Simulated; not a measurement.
# Eu2Ir4, PBE: a self-consistent calculation at fixed positions

Program: an electronic-structure code (development build), plane waves with its own PAW datasets. The cell is a known structure type with other elements put in, at an estimated volume. It was generated, and needn't be a real material.

## Input

Lengths are in Å, energies in eV and positions fractional. Keys for the starting density, mixing and convergence are left out.

```yaml
crystal:
  lattice:
    - [0.0, 3.8796613, 3.8796613]
    - [3.8796613, 0.0, 3.8796613]
    - [3.8796613, 3.8796613, 0.0]
  atoms:
    - { symbol: Eu, position: [0.0, 0.0, 0.0] }
    - { symbol: Eu, position: [0.25, 0.25, 0.25] }
    - { symbol: Ir, position: [0.625, 0.625, 0.625] }
    - { symbol: Ir, position: [0.125, 0.625, 0.625] }
    - { symbol: Ir, position: [0.625, 0.625, 0.125] }
    - { symbol: Ir, position: [0.625, 0.125, 0.625] }
kpoints:
  mp_grid: { grid: [4, 4, 4], shift: [0.0, 0.0, 0.0] }
magnetization:
  spin_polarized: true
scf:
  occupations: { method: fermi_dirac }
hamiltonian:
  pseudopotentials: { kind: paw }
  xc: pbe
basis:
  ecutwfc: 420
```

## Result

- Free energy: -65277.4732 eV per cell, -10879.5789 eV per atom (its zero depends on the PAW datasets)
- Energy extrapolated to zero smearing: -65277.2848 eV per cell
- Valence electrons: 102
- k-points at the start of the run: 8
- Spin: collinear
- Total spin moment of the cell: about 12.8 μB

Electrons near each atom are the smooth valence density's integral over a sphere (radii in Å: Eu 1.40, Ir 1.40). The spheres may overlap, only waves up to 11 Å⁻¹ are summed, and the values aren't ionic charges. The spin moments are the program's own, from other spheres that don't overlap.

| Atom | Electrons | Spin moment, μB |
|---|---|---|
| Eu 1 | 14.84 | 6.58 |
| Eu 2 | 14.84 | 6.58 |
| Ir 3 | 15.94 | -0.18 |
| Ir 4 | 15.94 | -0.18 |
| Ir 5 | 15.94 | -0.18 |
| Ir 6 | 15.94 | -0.18 |

Long-wave Fourier components of the smooth valence density, as its integral over the cell times exp(-iG·r), in electrons:

| h k l | d, Å | Re | Im |
|---|---|---|---|
| 0 0 1 | 4.480 | -5.95 | 5.95 |
| 0 1 0 | 4.480 | -5.95 | 5.95 |
| 1 0 0 | 4.480 | -5.95 | 5.95 |
| 1 1 1 | 4.480 | -5.95 | -5.95 |
| 0 1 -1 | 2.743 | 17.6 | 0.00 |
| 1 0 -1 | 2.743 | 17.6 | 0.00 |
| 1 1 2 | 2.743 | 17.6 | 0.00 |
| 1 2 1 | 2.743 | 17.6 | 0.00 |
| 1 -1 0 | 2.743 | 17.6 | 0.00 |
| 2 1 1 | 2.743 | 17.6 | 0.00 |
| 0 1 2 | 2.340 | 17.9 | 17.9 |
| 0 2 1 | 2.340 | 17.9 | 17.9 |
| 1 0 2 | 2.340 | 17.9 | 17.9 |
| 1 1 -1 | 2.340 | 17.9 | -17.9 |

This state isn't known to be the ground state.
